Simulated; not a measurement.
# Ce4Sn8Li4, PBE: a self-consistent calculation at fixed positions

Program: an electronic-structure code (development build), plane waves with its own PAW datasets. The cell is a known structure type with other elements put in, then strained and with its atoms displaced. It was generated, and needn't be a real material.

## Input

Lengths are in Å, energies in eV and positions fractional. Keys for the starting density, mixing and convergence are left out.

```yaml
crystal:
  lattice:
    - [8.358807, 0.022745, -0.024168]
    - [0.011559, 4.179953, 0.007158]
    - [-0.033262, 0.019384, 11.170646]
  atoms:
    - { symbol: Ce, position: [0.144428, 0.264273, 0.370735] }
    - { symbol: Ce, position: [0.354242, 0.758086, 0.857017] }
    - { symbol: Ce, position: [0.626769, 0.239426, 0.131001] }
    - { symbol: Ce, position: [0.868618, 0.766784, 0.633548] }
    - { symbol: Sn, position: [0.157561, 0.257852, 0.676417] }
    - { symbol: Sn, position: [0.33588, 0.75545, 0.170484] }
    - { symbol: Sn, position: [0.671943, 0.237735, 0.811171] }
    - { symbol: Sn, position: [0.840284, 0.752903, 0.315822] }
    - { symbol: Sn, position: [0.235617, 0.263601, 0.060969] }
    - { symbol: Sn, position: [0.28216, 0.771055, 0.562284] }
    - { symbol: Sn, position: [0.71905, 0.22444, 0.42847] }
    - { symbol: Sn, position: [0.772152, 0.737665, 0.940726] }
    - { symbol: Li, position: [0.498744, 0.230149, 0.605224] }
    - { symbol: Li, position: [0.007638, 0.726156, 0.118392] }
    - { symbol: Li, position: [0.990989, 0.244589, 0.889902] }
    - { symbol: Li, position: [0.504836, 0.747658, 0.385726] }
kpoints:
  mp_grid: { grid: [2, 4, 2], shift: [0.5, 0.0, 0.5] }
magnetization:
  spin_polarized: false
scf:
  occupations: { method: fermi_dirac }
  lower_state_search: "off"
hamiltonian:
  pseudopotentials: { kind: paw }
  xc: pbe
basis:
  ecutwfc: 420
```

## Result

- Free energy: -75321.0659 eV per cell, -4707.5666 eV per atom (its zero depends on the PAW datasets)
- Energy extrapolated to zero smearing: -75320.5012 eV per cell
- Valence electrons: 172
- k-points at the start of the run: 8
- Spin: not polarised

Electrons near each atom are the smooth valence density's integral over a sphere (radii in Å: Ce 1.40, Sn 1.40, Li 1.40). The spheres may overlap, only waves up to 11 Å⁻¹ are summed, and the values aren't ionic charges.

| Atom | Electrons |
|---|---|
| Ce 1 | 9.30 |
| Ce 2 | 9.30 |
| Ce 3 | 9.32 |
| Ce 4 | 9.31 |
| Sn 5 | 12.51 |
| Sn 6 | 12.58 |
| Sn 7 | 12.48 |
| Sn 8 | 12.50 |
| Sn 9 | 12.58 |
| Sn 10 | 12.52 |
| Sn 11 | 12.51 |
| Sn 12 | 12.48 |
| Li 13 | 2.80 |
| Li 14 | 2.79 |
| Li 15 | 2.77 |
| Li 16 | 2.79 |

Long-wave Fourier components of the smooth valence density, as the integral over the cell of the density times exp(-iG·r), in electrons:

| h k l | d, Å | Re | Im |
|---|---|---|---|
| 0 0 1 | 11.171 | -0.16 | 0.06 |
| 1 0 0 | 8.359 | -0.98 | -0.92 |
| 1 0 -1 | 6.711 | -12.9 | -1.30 |
| 1 0 1 | 6.674 | -12.2 | 1.47 |
| 0 0 2 | 5.585 | 0.47 | -1.88 |
| 1 0 -2 | 4.657 | 34.8 | -3.88 |
| 1 0 2 | 4.631 | -37.7 | -1.51 |
| 0 1 0 | 4.180 | 3.11 | 0.07 |
| 2 0 0 | 4.179 | -53.4 | 1.41 |
| 2 0 -1 | 3.922 | -9.00 | 2.50 |
| 0 1 1 | 3.919 | 3.36 | 1.99 |
| 0 1 -1 | 3.910 | -10.4 | -0.01 |
| 2 0 1 | 3.907 | 5.23 | 1.15 |
| 1 1 0 | 3.747 | -2.04 | 3.04 |

This state isn't known to be the ground state. Spin polarisation was switched off, and a magnetic state may lie much lower.
